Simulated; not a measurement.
# Ba5Cd2Sb4O2, revPBE: a self-consistent calculation at fixed positions

Program: an electronic-structure code (development build), plane waves with its own PAW datasets. The cell is disordered. It was generated, and needn't be a real material.

## Input

Lengths are in Å, energies in eV and positions fractional. Keys for the starting density, mixing and convergence are left out.

```yaml
crystal:
  lattice:
    - [7.358249, -0.340225, 0.731979]
    - [-0.614292, 7.708263, 0.98592]
    - [-0.876391, -0.449954, 7.164284]
  atoms:
    - { symbol: Ba, position: [0.8093, 0.667084, 0.795168] }
    - { symbol: Ba, position: [0.734223, 0.131718, 0.827426] }
    - { symbol: Ba, position: [0.914075, 0.862648, 0.255318] }
    - { symbol: Ba, position: [0.195874, 0.546959, 0.519124] }
    - { symbol: Ba, position: [0.346687, 0.785141, 0.945561] }
    - { symbol: Cd, position: [0.682156, 0.462828, 0.213443] }
    - { symbol: Cd, position: [0.054706, 0.446648, 0.098393] }
    - { symbol: Sb, position: [0.097777, 0.119106, 0.571622] }
    - { symbol: Sb, position: [0.463947, 0.237039, 0.475826] }
    - { symbol: Sb, position: [0.157722, 0.13876, 0.96295] }
    - { symbol: Sb, position: [0.437062, 0.399438, 0.872263] }
    - { symbol: O, position: [0.539481, 0.924795, 0.258602] }
    - { symbol: O, position: [0.567984, 0.686977, 0.48268] }
kpoints:
  mp_grid: { grid: [3, 3, 3], shift: [0.5, 0.0, 0.0] }
magnetization:
  spin_polarized: false
scf:
  occupations: { method: gaussian, width: 0.1926 }
  lower_state_search: "off"
hamiltonian:
  pseudopotentials: { kind: paw }
  xc: revpbe
basis:
  ecutwfc: 420
```

## Result

- Free energy: -73401.6659 eV per cell, -5646.2820 eV per atom (its zero depends on the PAW datasets)
- Energy extrapolated to zero smearing: -73401.5888 eV per cell
- Valence electrons: 162
- k-points at the start of the run: 14
- Spin: not polarised

Electrons near each atom are the smooth valence density's integral over a sphere (radii in Å: Ba 1.40, Cd 1.40, Sb 1.40, O 0.95). The spheres may overlap, only waves up to 11 Å⁻¹ are summed, and the values aren't ionic charges.

| Atom | Electrons |
|---|---|
| Ba 1 | 7.42 |
| Ba 2 | 7.46 |
| Ba 3 | 7.40 |
| Ba 4 | 7.43 |
| Ba 5 | 7.43 |
| Cd 6 | 18.70 |
| Cd 7 | 18.80 |
| Sb 8 | 13.17 |
| Sb 9 | 13.04 |
| Sb 10 | 13.23 |
| Sb 11 | 13.23 |
| O 12 | 5.34 |
| O 13 | 5.36 |

Long-wave Fourier components of the smooth valence density, as its integral over the cell times exp(-iG·r), in electrons:

| h k l | d, Å | Re | Im |
|---|---|---|---|
| 0 1 0 | 7.727 | -23.2 | -26.2 |
| 1 0 0 | 7.356 | -1.41 | -7.46 |
| 0 0 1 | 7.212 | 15.5 | -8.23 |
| 1 -1 0 | 5.647 | 23.6 | -8.96 |
| 0 1 1 | 5.471 | -8.21 | 13.9 |
| 1 0 -1 | 5.180 | -3.25 | -0.21 |
| 1 0 1 | 5.120 | 29.2 | -3.82 |
| 0 1 -1 | 5.093 | -21.5 | -17.6 |
| 1 1 0 | 5.057 | -7.54 | -9.85 |
| 1 -1 -1 | 4.585 | -1.82 | -9.96 |
| 1 -1 1 | 4.320 | -17.1 | 20.3 |
| 1 1 1 | 4.218 | -13.3 | -1.07 |
| 1 1 -1 | 4.067 | 4.48 | -17.6 |
| 0 2 0 | 3.864 | 13.3 | -0.57 |

This state isn't known to be the ground state.
